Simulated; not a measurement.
# U2Se2, PBE +U: a self-consistent calculation at fixed positions

Program: an electronic-structure code (development build), plane waves with its own PAW datasets. The cell matches entry 4031649 of the Crystallography Open Database, at 1.047 times its volume per atom.

## Input

Lengths are in Å, energies in eV and positions fractional. Keys for the starting density, mixing and convergence are left out.

```yaml
crystal:
  lattice:
    - [2.93458455, 5.86916911, 2.93458455]
    - [2.93458455, 0.0, 2.93458455]
    - [-2.93458455, 0.0, 2.93458455]
  atoms:
    - { symbol: U, position: [0.0, 0.5, 0.5], spin: 2.0 }
    - { symbol: U, position: [0.5, 0.5, 0.0], spin: 2.0 }
    - { symbol: Se, position: [0.0, 0.0, 0.0] }
    - { symbol: Se, position: [0.5, 0.0, 0.5] }
kpoints:
  mp_grid: { grid: [3, 5, 4], shift: [0.5, 0.5, 0.0] }
magnetization:
  spin_polarized: true
scf:
  occupations: { method: fermi_dirac }
hamiltonian:
  pseudopotentials: { kind: paw }
  xc: pbe
  hubbard:
    projectors: all-electron-ortho-atomic
    sites: [{ species: U, l: f, u_eff: 3.33 }]
basis:
  ecutwfc: 420
```

## Result

- Free energy: -39120.7402 eV per cell, -9780.1851 eV per atom (its zero depends on the PAW datasets)
- Energy extrapolated to zero smearing: -39120.7077 eV per cell
- Valence electrons: 60
- k-points at the start of the run: 31 (the crystal's symmetry wasn't imposed)
- Spin: collinear
- Total spin moment of the cell: about 6.2 μB

Electrons near each atom are the smooth valence density's integral over a sphere (radii in Å: U 1.40, Se 1.40). The spheres may overlap, only waves up to 11 Å⁻¹ are summed, and the values aren't ionic charges. The spin moments are the program's own, from other spheres that don't overlap.

| Atom | Electrons | Spin moment, μB |
|---|---|---|
| U 1 | 11.01 | 2.69 |
| U 2 | 11.01 | 2.70 |
| Se 3 | 15.30 | -0.03 |
| Se 4 | 15.30 | -0.03 |

Long-wave Fourier components of the smooth valence density, as the integral over the cell of the density times exp(-iG·r), in electrons:

| h k l | d, Å | Re | Im |
|---|---|---|---|
| 0 1 0 | 3.389 | 10.2 | 0.00 |
| 1 0 1 | 3.389 | 10.2 | 0.00 |
| 1 0 -1 | 3.389 | 10.2 | 0.00 |
| 2 1 0 | 3.389 | 10.2 | 0.00 |
| 2 0 0 | 2.935 | 32.3 | 0.00 |
| 1 1 1 | 2.935 | 32.2 | 0.00 |
| 1 1 -1 | 2.935 | 32.2 | 0.00 |
| 1 -1 1 | 2.075 | 21.0 | 0.00 |
| 1 -1 -1 | 2.075 | 21.0 | 0.00 |
| 3 1 1 | 2.075 | 21.0 | 0.00 |
| 3 1 -1 | 2.075 | 21.0 | 0.00 |
| 0 0 2 | 2.075 | 21.1 | 0.00 |
| 2 2 0 | 2.075 | 21.0 | 0.00 |
| 2 -1 0 | 1.770 | 10.9 | 0.00 |

This state isn't known to be the ground state. An open f shell has many self-consistent states, and a run often ends in a higher one.
